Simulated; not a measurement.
# Fe2Se2, PBE: a self-consistent calculation at fixed positions

Program: an electronic-structure code (development build), plane waves with its own PAW datasets. The cell is a known structure type with other elements put in, at an estimated volume. It was generated, and needn't be a real material.

## Input

Lengths are in Å, energies in eV and positions fractional. Keys for the starting density, mixing and convergence are left out.

```yaml
crystal:
  lattice:
    - [5.43466992, 2.71733496, 2.71733496]
    - [2.71733496, 5.43466992, 2.71733496]
    - [2.71733496, 2.71733496, 5.43466992]
  atoms:
    - { symbol: Fe, position: [0.0, 0.0, 0.0], spin: 4.0 }
    - { symbol: Fe, position: [0.5, 0.5, 0.5], spin: -4.0 }
    - { symbol: Se, position: [0.25, 0.25, 0.25] }
    - { symbol: Se, position: [0.75, 0.75, 0.75] }
kpoints:
  mp_grid: { grid: [6, 6, 6], shift: [0.5, 0.5, 0.5] }
magnetization:
  spin_polarized: true
scf:
  occupations: { method: fermi_dirac, width: 0.0461 }
hamiltonian:
  pseudopotentials: { kind: paw }
  xc: pbe
basis:
  ecutwfc: 420
```

## Result

- Free energy: -19898.7062 eV per cell, -4974.6765 eV per atom (its zero depends on the PAW datasets)
- Energy extrapolated to zero smearing: -19898.6849 eV per cell
- Valence electrons: 64
- k-points at the start of the run: 28
- Spin: collinear
- Total spin moment of the cell: about 0.0 μB

Electrons near each atom are the smooth valence density's integral over a sphere (radii in Å: Fe 1.40, Se 1.40). The spheres may overlap, only waves up to 11 Å⁻¹ are summed, and the values aren't ionic charges. The spin moments are the program's own, from other spheres that don't overlap.

| Atom | Electrons | Spin moment, μB |
|---|---|---|
| Fe 1 | 15.05 | 3.26 |
| Fe 2 | 15.05 | -3.26 |
| Se 3 | 15.04 | 0.00 |
| Se 4 | 15.04 | 0.00 |

Long-wave Fourier components of the smooth valence density, as the integral over the cell of the density times exp(-iG·r), in electrons:

| h k l | d, Å | Re | Im |
|---|---|---|---|
| 0 1 1 | 3.138 | 0.82 | 0.00 |
| 1 0 1 | 3.138 | 0.82 | 0.00 |
| 1 1 0 | 3.138 | 0.82 | 0.00 |
| 2 2 2 | 3.138 | 0.81 | 0.00 |
| 1 2 1 | 2.717 | 41.6 | 0.00 |
| 2 1 1 | 2.717 | 41.6 | 0.00 |
| 1 1 2 | 2.717 | 41.6 | 0.00 |
| 1 0 -1 | 1.921 | 31.2 | 0.00 |
| 1 -1 0 | 1.921 | 31.2 | 0.00 |
| 0 1 -1 | 1.921 | 31.2 | 0.00 |
| 2 3 3 | 1.921 | 31.2 | 0.00 |
| 3 2 3 | 1.921 | 31.2 | 0.00 |
| 3 3 2 | 1.921 | 31.2 | 0.00 |
| 1 2 3 | 1.639 | 1.17 | 0.00 |

This state isn't known to be the ground state.
